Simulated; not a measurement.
# Co3Te2Ce, r2SCAN: a self-consistent calculation at fixed positions

Program: an electronic-structure code (development build), plane waves with its own PAW datasets. The cell is a known structure type with other elements put in, at an estimated volume. It was generated, and needn't be a real material.

## Input

Lengths are in Å, energies in eV and positions fractional. Keys for the starting density, mixing and convergence are left out.

```yaml
crystal:
  lattice:
    - [3.061584, 5.302814, 0.0]
    - [-3.061584, 5.302814, 0.0]
    - [0.0, 0.0, 3.675595]
  atoms:
    - { symbol: Co, position: [0.5, 0.5, 0.5] }
    - { symbol: Co, position: [0.5, 0.0, 0.5] }
    - { symbol: Co, position: [0.0, 0.5, 0.5] }
    - { symbol: Te, position: [0.3333, 0.3334, 0.0] }
    - { symbol: Te, position: [0.6666, 0.6667, 0.0] }
    - { symbol: Ce, position: [0.0, 0.0, 0.0] }
kpoints:
  mp_grid: { grid: [4, 4, 5], shift: [0.0, 0.0, 0.5] }
magnetization:
  spin_polarized: false
scf:
  occupations: { method: fermi_dirac }
  lower_state_search: standard
hamiltonian:
  pseudopotentials: { kind: paw }
  xc: r2scan
basis:
  ecutwfc: 500
```

## Result

- Free energy: -35972.9546 eV per cell, -5995.4924 eV per atom (its zero depends on the PAW datasets)
- Energy extrapolated to zero smearing: -35972.6985 eV per cell
- Valence electrons: 95
- k-points at the start of the run: 21
- Spin: not polarised

Electrons near each atom are the smooth valence density's integral over a sphere (radii in Å: Co 1.39, Te 1.40, Ce 1.40). The spheres may overlap, only waves up to 11 Å⁻¹ are summed, and the values aren't ionic charges.

| Atom | Electrons |
|---|---|
| Co 1 | 16.78 |
| Co 2 | 16.77 |
| Co 3 | 16.77 |
| Te 4 | 14.37 |
| Te 5 | 14.37 |
| Ce 6 | 9.19 |

Long-wave Fourier components of the smooth valence density, as its integral over the cell times exp(-iG·r), in electrons:

| h k l | d, Å | Re | Im |
|---|---|---|---|
| 0 1 0 | 5.303 | -20.0 | 0.00 |
| 1 0 0 | 5.303 | -20.0 | 0.00 |
| 1 1 0 | 5.303 | -20.0 | 0.00 |
| 0 0 1 | 3.676 | -13.8 | 0.00 |
| 1 -1 0 | 3.062 | 10.8 | 0.01 |
| 1 2 0 | 3.062 | 10.8 | -0.01 |
| 2 1 0 | 3.062 | 10.8 | 0.01 |
| 0 1 1 | 3.021 | 7.79 | 0.00 |
| 0 1 -1 | 3.021 | 7.79 | 0.00 |
| 1 0 1 | 3.021 | 7.79 | 0.00 |
| 1 0 -1 | 3.021 | 7.79 | 0.00 |
| 1 1 1 | 3.021 | 7.80 | 0.00 |
| 1 1 -1 | 3.021 | 7.80 | 0.00 |
| 0 2 0 | 2.651 | 30.6 | 0.01 |

This state isn't known to be the ground state.
